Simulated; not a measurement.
# P2S7CdCs, a composed functional: a self-consistent calculation at fixed positions

Program: an electronic-structure code (development build), plane waves with its own PAW datasets. The cell is a known structure type with other elements put in, then strained and with its atoms displaced. It was generated, and needn't be a real material.

## Input

Lengths are in Å, energies in eV and positions fractional. Keys for the starting density, mixing and convergence are left out.

```yaml
crystal:
  lattice:
    - [4.112748, 4.544596, 0.168371]
    - [4.291153, -4.705819, -0.299809]
    - [1.03609, -0.345556, -6.811745]
  atoms:
    - { symbol: P, position: [0.943371, 0.669116, 0.562996] }
    - { symbol: P, position: [0.3153, 0.050803, 0.425495] }
    - { symbol: S, position: [0.67027, 0.633308, 0.772593] }
    - { symbol: S, position: [0.355387, 0.320368, 0.23007] }
    - { symbol: S, position: [0.865353, 0.53086, 0.317737] }
    - { symbol: S, position: [0.471544, 0.143981, 0.679961] }
    - { symbol: S, position: [0.170488, 0.570731, 0.725869] }
    - { symbol: S, position: [0.458449, 0.802182, 0.258424] }
    - { symbol: S, position: [0.005883, 0.977839, 0.497528] }
    - { symbol: Cd, position: [0.493608, 0.499424, 0.500635] }
    - { symbol: Cs, position: [0.893713, 0.110722, 0.000405] }
kpoints:
  mp_grid: { grid: [3, 3, 3], shift: [0.5, 0.0, 0.0] }
magnetization:
  spin_polarized: false
scf:
  occupations: { method: fermi_dirac }
  lower_state_search: "off"
hamiltonian:
  pseudopotentials: { kind: paw }
  xc: { exchange: r2scan, correlation: pbe }
basis:
  ecutwfc: 500
```

## Result

- Free energy: -21815.8012 eV per cell, -1983.2547 eV per atom (its zero depends on the PAW datasets)
- Energy extrapolated to zero smearing: -21815.7369 eV per cell
- Valence electrons: 81
- k-points at the start of the run: 14
- Spin: not polarised

Electrons near each atom are the smooth valence density's integral over a sphere (radii in Å: P 1.39, S 1.32, Cd 1.40, Cs 1.40). The spheres may overlap, only waves up to 11 Å⁻¹ are summed, and the values aren't ionic charges.

| Atom | Electrons |
|---|---|
| P 1 | 5.88 |
| P 2 | 5.45 |
| S 3 | 5.41 |
| S 4 | 5.57 |
| S 5 | 5.41 |
| S 6 | 5.40 |
| S 7 | 5.66 |
| S 8 | 5.30 |
| S 9 | 5.94 |
| Cd 10 | 19.13 |
| Cs 11 | 6.70 |

Long-wave Fourier components of the smooth valence density, as its integral over the cell times exp(-iG·r), in electrons:

| h k l | d, Å | Re | Im |
|---|---|---|---|
| 0 0 1 | 6.770 | -27.4 | -0.36 |
| 0 1 0 | 6.231 | -16.3 | 1.55 |
| 1 0 0 | 6.093 | -15.1 | -1.25 |
| 0 1 1 | 5.089 | 13.8 | -7.60 |
| 1 0 1 | 4.660 | 12.5 | 7.24 |
| 1 -1 0 | 4.606 | 19.2 | -4.19 |
| 1 0 -1 | 4.409 | 17.2 | 3.39 |
| 0 1 -1 | 4.206 | 17.6 | -2.64 |
| 1 1 0 | 4.144 | 10.9 | 0.77 |
| 1 -1 -1 | 3.994 | -15.6 | 12.2 |
| 1 1 1 | 3.823 | -15.5 | -0.94 |
| 1 -1 1 | 3.646 | -13.4 | 9.21 |
| 0 0 2 | 3.385 | 7.44 | -0.41 |
| 1 1 -1 | 3.302 | -4.62 | -1.94 |

This state isn't known to be the ground state.
